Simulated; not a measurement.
# Y3Lu, r2SCAN with spin-orbit coupling: a self-consistent calculation at fixed positions

Program: an electronic-structure code (development build), plane waves with its own PAW datasets. The cell is a known structure type with other elements put in, at an estimated volume. It was generated, and needn't be a real material.

## Input

Lengths are in Å, energies in eV and positions fractional. Keys for the starting density, mixing and convergence are left out.

```yaml
crystal:
  lattice:
    - [4.67734, 0.0, 0.0]
    - [0.0, 4.67734, 0.0]
    - [0.0, 0.0, 4.67734]
  atoms:
    - { symbol: "Y", position: [0.0, 0.5, 0.5] }
    - { symbol: "Y", position: [0.5, 0.0, 0.5] }
    - { symbol: "Y", position: [0.5, 0.5, 0.0] }
    - { symbol: Lu, position: [0.0, 0.0, 0.0] }
kpoints:
  mp_grid: { grid: [4, 4, 4], shift: [0.0, 0.0, 0.0] }
magnetization:
  noncollinear: true
  spin_orbit: true
scf:
  occupations: { method: fermi_dirac, width: 0.1184 }
hamiltonian:
  pseudopotentials: { kind: paw_fr }
  xc: r2scan
basis:
  ecutwfc: 500
```

## Result

- Free energy: -26282.9643 eV per cell, -6570.7411 eV per atom (its zero depends on the PAW datasets)
- Energy extrapolated to zero smearing: -26282.8643 eV per cell
- Valence electrons: 58
- k-points at the start of the run: 10
- Spin: spinor wavefunctions, with every site's spin moment under 0.01 μB

Electrons near each atom are the smooth valence density's integral over a sphere (radii in Å: Y 1.40, Lu 1.40). The spheres may overlap, only waves up to 11 Å⁻¹ are summed, and the values aren't ionic charges.

| Atom | Electrons |
|---|---|
| Y 1 | 9.07 |
| Y 2 | 9.07 |
| Y 3 | 9.07 |
| Lu 4 | 23.04 |

Long-wave Fourier components of the smooth valence density, as its integral over the cell times exp(-iG·r), in electrons:

| h k l | d, Å | Re | Im |
|---|---|---|---|
| 0 0 1 | 4.677 | 13.2 | 0.00 |
| 0 1 0 | 4.677 | 13.2 | 0.00 |
| 1 0 0 | 4.677 | 13.2 | 0.00 |
| 0 1 1 | 3.307 | 12.3 | 0.00 |
| 0 1 -1 | 3.307 | 12.3 | 0.00 |
| 1 0 1 | 3.307 | 12.3 | 0.00 |
| 1 0 -1 | 3.307 | 12.3 | 0.00 |
| 1 1 0 | 3.307 | 12.3 | 0.00 |
| 1 -1 0 | 3.307 | 12.3 | 0.00 |
| 1 1 1 | 2.700 | 29.7 | 0.00 |
| 1 1 -1 | 2.700 | 29.7 | 0.00 |
| 1 -1 1 | 2.700 | 29.7 | 0.00 |
| 1 -1 -1 | 2.700 | 29.7 | 0.00 |
| 0 0 2 | 2.339 | 25.9 | 0.00 |

This state isn't known to be the ground state.
